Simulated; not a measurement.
# Hg2Cl8C8H8, r2SCAN: a self-consistent calculation at fixed positions

Program: an electronic-structure code (development build), plane waves with its own PAW datasets. The cell is disordered. It was generated, and needn't be a real material.

## Input

Lengths are in Å, energies in eV and positions fractional. Keys for the starting density, mixing and convergence are left out.

```yaml
crystal:
  lattice:
    - [7.786818, -0.327366, -1.041186]
    - [0.402487, 7.30467, -0.367033]
    - [0.588504, -0.658374, 9.310845]
  atoms:
    - { symbol: Hg, position: [0.125344, 0.70992, 0.007004] }
    - { symbol: Hg, position: [0.421322, 0.191932, 0.479299] }
    - { symbol: Cl, position: [0.799593, 0.634033, 0.422233] }
    - { symbol: Cl, position: [0.453459, 0.549568, 0.821625] }
    - { symbol: Cl, position: [0.13761, 0.471307, 0.317464] }
    - { symbol: Cl, position: [0.104037, 0.417635, 0.645082] }
    - { symbol: C, position: [0.738655, 0.19146, 0.732762] }
    - { symbol: C, position: [0.062302, 0.106834, 0.064329] }
    - { symbol: C, position: [0.818089, 0.246939, 0.47451] }
    - { symbol: C, position: [0.962004, 0.355495, 0.911229] }
    - { symbol: H, position: [0.66532, 0.07654, 0.288432] }
    - { symbol: H, position: [0.824993, 0.957097, 0.545327] }
    - { symbol: H, position: [0.805119, 0.811486, 0.810858] }
    - { symbol: H, position: [0.788138, 0.552612, 0.688188] }
    - { symbol: H, position: [0.417701, 0.518395, 0.08428] }
    - { symbol: H, position: [0.217821, 0.902643, 0.528781] }
    - { symbol: H, position: [0.272568, 0.312541, 0.103] }
    - { symbol: H, position: [0.961383, 0.724424, 0.669091] }
    - { symbol: C, position: [0.8263, 0.281294, 0.202246] }
    - { symbol: C, position: [0.428491, 0.158168, 0.813596] }
    - { symbol: C, position: [0.113701, 0.963774, 0.309359] }
    - { symbol: C, position: [0.583018, 0.907411, 0.95744] }
    - { symbol: Cl, position: [0.433508, 0.654727, 0.515121] }
    - { symbol: Cl, position: [0.45517, 0.828723, 0.231187] }
    - { symbol: Cl, position: [0.729594, 0.594208, 0.073484] }
    - { symbol: Cl, position: [0.08777, 0.027619, 0.754397] }
kpoints:
  mp_grid: { grid: [3, 3, 2], shift: [0.5, 0.0, 0.5] }
magnetization:
  spin_polarized: false
scf:
  occupations: { method: fermi_dirac }
  lower_state_search: "off"
hamiltonian:
  pseudopotentials: { kind: paw }
  xc: r2scan
basis:
  ecutwfc: 500
```

## Result

- Free energy: -38395.4339 eV per cell, -1476.7475 eV per atom (its zero depends on the PAW datasets)
- Energy extrapolated to zero smearing: -38395.1612 eV per cell
- Valence electrons: 136
- k-points at the start of the run: 9
- Spin: not polarised

Electrons near each atom are the smooth valence density's integral over a sphere (radii in Å: Hg 1.40, Cl 1.28, C 1.06, H 0.66). The spheres may overlap, only waves up to 11 Å⁻¹ are summed, and the values aren't ionic charges.

| Atom | Electrons |
|---|---|
| Hg 1 | 18.29 |
| Hg 2 | 18.28 |
| Cl 3 | 5.95 |
| Cl 4 | 5.95 |
| Cl 5 | 5.96 |
| Cl 6 | 5.98 |
| C 7 | 2.81 |
| C 8 | 2.85 |
| C 9 | 2.80 |
| C 10 | 2.79 |
| H 11 | 0.41 |
| H 12 | 0.39 |
| H 13 | 0.41 |
| H 14 | 0.35 |
| H 15 | 0.36 |
| H 16 | 0.37 |
| H 17 | 0.40 |
| H 18 | 0.34 |
| C 19 | 2.78 |
| C 20 | 2.79 |
| C 21 | 2.78 |
| C 22 | 2.76 |
| Cl 23 | 5.96 |
| Cl 24 | 5.97 |
| Cl 25 | 5.97 |
| Cl 26 | 5.98 |

Long-wave Fourier components of the smooth valence density, as its integral over the cell times exp(-iG·r), in electrons:

| h k l | d, Å | Re | Im |
|---|---|---|---|
| 0 0 1 | 9.269 | -2.92 | -1.51 |
| 1 0 0 | 7.845 | 1.19 | -19.0 |
| 0 1 0 | 7.274 | -9.29 | 2.16 |
| 1 0 -1 | 6.189 | 19.9 | -1.82 |
| 0 1 -1 | 6.074 | -12.0 | 27.4 |
| 1 0 1 | 5.806 | 23.2 | 0.10 |
| 0 1 1 | 5.426 | 3.36 | 28.7 |
| 1 1 0 | 5.366 | -3.59 | 4.97 |
| 1 -1 0 | 5.303 | -10.3 | -11.0 |
| 1 1 -1 | 4.929 | 23.2 | -8.66 |
| 1 -1 1 | 4.685 | -12.5 | 11.6 |
| 0 0 2 | 4.635 | 23.4 | 6.38 |
| 1 -1 -1 | 4.524 | -7.70 | -2.73 |
| 1 1 1 | 4.403 | 12.7 | 4.75 |

This state isn't known to be the ground state.
